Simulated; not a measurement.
# Pt6S8Cs4Tl, r2SCAN: a self-consistent calculation at fixed positions

Program: an electronic-structure code (development build), plane waves with its own PAW datasets. The cell is a crystal's, with a point defect. It was generated, and needn't be a real material.

## Input

Lengths are in Å, energies in eV and positions fractional. Keys for the starting density, mixing and convergence are left out.

```yaml
crystal:
  lattice:
    - [-0.02499, -6.77212, 3.202812]
    - [5.474321, 0.041188, 3.248002]
    - [-5.403074, 6.778924, 6.462579]
  atoms:
    - { symbol: Pt, position: [0.005988, 0.004495, 0.005259] }
    - { symbol: Pt, position: [0.505812, 0.496818, 0.498842] }
    - { symbol: S, position: [0.255479, 0.813513, 0.476496] }
    - { symbol: S, position: [0.733875, 0.306454, 0.971303] }
    - { symbol: S, position: [0.244981, 0.707163, 0.028813] }
    - { symbol: S, position: [0.758813, 0.193028, 0.528293] }
    - { symbol: S, position: [0.089993, 0.189282, 0.857548] }
    - { symbol: S, position: [0.596254, 0.694909, 0.367308] }
    - { symbol: S, position: [0.406962, 0.308212, 0.63779] }
    - { symbol: S, position: [0.912295, 0.812287, 0.136617] }
    - { symbol: Pt, position: [0.98916, 0.499041, 0.998137] }
    - { symbol: Pt, position: [0.496165, 0.001651, 0.498787] }
    - { symbol: Pt, position: [0.243163, 0.740528, 0.251692] }
    - { symbol: Pt, position: [0.751398, 0.247671, 0.75097] }
    - { symbol: Cs, position: [0.483553, 0.168632, 0.172989] }
    - { symbol: Cs, position: [0.988164, 0.666579, 0.675732] }
    - { symbol: Cs, position: [0.019014, 0.332729, 0.337274] }
    - { symbol: Cs, position: [0.510165, 0.824553, 0.827492] }
    - { symbol: Tl, position: [0.955161, 0.873354, 0.43152] }
kpoints:
  mp_grid: { grid: [3, 3, 2], shift: [0.0, 0.0, 0.5] }
magnetization:
  spin_polarized: false
scf:
  occupations: { method: methfessel_paxton, width: 0.0271 }
  lower_state_search: "off"
hamiltonian:
  pseudopotentials: { kind: paw }
  xc: r2scan
basis:
  ecutwfc: 500
```

## Result

- Free energy: -116679.9295 eV per cell, -6141.0489 eV per atom (its zero depends on the PAW datasets)
- Energy extrapolated to zero smearing: -116679.9291 eV per cell
- Valence electrons: 205
- k-points at the start of the run: 9
- Spin: not polarised

Electrons near each atom are the smooth valence density's integral over a sphere (radii in Å: Pt 1.40, S 1.32, Cs 1.40, Tl 1.40). The spheres may overlap, only waves up to 11 Å⁻¹ are summed, and the values aren't ionic charges.

| Atom | Electrons |
|---|---|
| Pt 1 | 17.20 |
| Pt 2 | 17.17 |
| S 3 | 5.95 |
| S 4 | 5.41 |
| S 5 | 5.48 |
| S 6 | 5.55 |
| S 7 | 5.42 |
| S 8 | 5.46 |
| S 9 | 5.43 |
| S 10 | 5.51 |
| Pt 11 | 17.01 |
| Pt 12 | 17.15 |
| Pt 13 | 17.10 |
| Pt 14 | 17.06 |
| Cs 15 | 6.69 |
| Cs 16 | 6.72 |
| Cs 17 | 6.71 |
| Cs 18 | 6.69 |
| Tl 19 | 11.75 |

Long-wave Fourier components of the smooth valence density, as its integral over the cell times exp(-iG·r), in electrons:

| h k l | d, Å | Re | Im |
|---|---|---|---|
| 0 0 1 | 10.263 | -11.7 | -4.98 |
| 1 0 0 | 7.004 | 11.6 | 3.30 |
| 1 0 -1 | 6.784 | 80.7 | 2.66 |
| 0 1 0 | 6.213 | 7.38 | 6.92 |
| 0 1 -1 | 5.462 | -33.9 | -3.40 |
| 0 1 1 | 5.179 | 27.9 | -9.37 |
| 1 1 -1 | 5.173 | -9.08 | -6.74 |
| 1 1 0 | 5.136 | 34.8 | 7.64 |
| 0 0 2 | 5.131 | 37.9 | 8.31 |
| 1 0 1 | 5.128 | 23.0 | -6.64 |
| 1 0 -2 | 4.876 | 7.71 | -3.37 |
| 1 -1 0 | 4.277 | -29.3 | -6.78 |
| 1 1 -2 | 4.232 | -28.2 | -1.24 |
| 1 1 1 | 4.173 | 2.08 | -9.71 |

This state isn't known to be the ground state.
